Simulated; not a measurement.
# Cl6Cs2Mn, r2SCAN: a self-consistent calculation at fixed positions

Program: an electronic-structure code (development build), plane waves with its own PAW datasets. The cell is a known structure type with other elements put in, at an estimated volume. It was generated, and needn't be a real material.

## Input

Lengths are in Å, energies in eV and positions fractional. Keys for the starting density, mixing and convergence are left out.

```yaml
crystal:
  lattice:
    - [0.0, 5.02640833, 5.02640833]
    - [5.02640833, 0.0, 5.02640833]
    - [5.02640833, 5.02640833, 0.0]
  atoms:
    - { symbol: Cl, position: [0.764, 0.236, 0.236] }
    - { symbol: Cl, position: [0.236, 0.764, 0.236] }
    - { symbol: Cl, position: [0.236, 0.764, 0.764] }
    - { symbol: Cl, position: [0.764, 0.236, 0.764] }
    - { symbol: Cl, position: [0.236, 0.236, 0.764] }
    - { symbol: Cl, position: [0.764, 0.764, 0.236] }
    - { symbol: Cs, position: [0.25, 0.25, 0.25] }
    - { symbol: Cs, position: [0.75, 0.75, 0.75] }
    - { symbol: Mn, position: [0.0, 0.0, 0.0] }
kpoints:
  mp_grid: { grid: [3, 3, 3], shift: [0.0, 0.0, 0.0] }
magnetization:
  spin_polarized: false
scf:
  occupations: { method: fermi_dirac, width: 0.0637 }
  lower_state_search: "off"
hamiltonian:
  pseudopotentials: { kind: paw }
  xc: r2scan
basis:
  ecutwfc: 500
```

## Result

- Free energy: -21789.8439 eV per cell, -2421.0938 eV per atom (its zero depends on the PAW datasets)
- Energy extrapolated to zero smearing: -21789.7307 eV per cell
- Valence electrons: 75
- k-points at the start of the run: 4
- Spin: not polarised

Electrons near each atom are the smooth valence density's integral over a sphere (radii in Å: Cl 1.28, Cs 1.40, Mn 1.40). The spheres may overlap, only waves up to 11 Å⁻¹ are summed, and the values aren't ionic charges.

| Atom | Electrons |
|---|---|
| Cl 1 | 6.18 |
| Cl 2 | 6.18 |
| Cl 3 | 6.18 |
| Cl 4 | 6.18 |
| Cl 5 | 6.18 |
| Cl 6 | 6.18 |
| Cs 7 | 6.69 |
| Cs 8 | 6.69 |
| Mn 9 | 14.33 |

Long-wave Fourier components of the smooth valence density, as its integral over the cell times exp(-iG·r), in electrons:

| h k l | d, Å | Re | Im |
|---|---|---|---|
| 0 0 1 | 5.804 | 16.3 | 0.00 |
| 0 1 0 | 5.804 | 16.3 | 0.00 |
| 1 0 0 | 5.804 | 16.3 | 0.00 |
| 1 1 1 | 5.804 | 16.3 | 0.00 |
| 0 1 1 | 5.026 | 12.2 | 0.00 |
| 1 0 1 | 5.026 | 12.2 | 0.00 |
| 1 1 0 | 5.026 | 12.2 | 0.00 |
| 1 2 1 | 3.554 | 10.8 | 0.00 |
| 2 1 1 | 3.554 | 10.8 | 0.00 |
| 0 1 -1 | 3.554 | 10.8 | 0.00 |
| 1 0 -1 | 3.554 | 10.8 | 0.00 |
| 1 1 2 | 3.554 | 10.8 | 0.00 |
| 1 -1 0 | 3.554 | 10.8 | 0.00 |
| 0 1 2 | 3.031 | 9.64 | 0.00 |

This state isn't known to be the ground state.
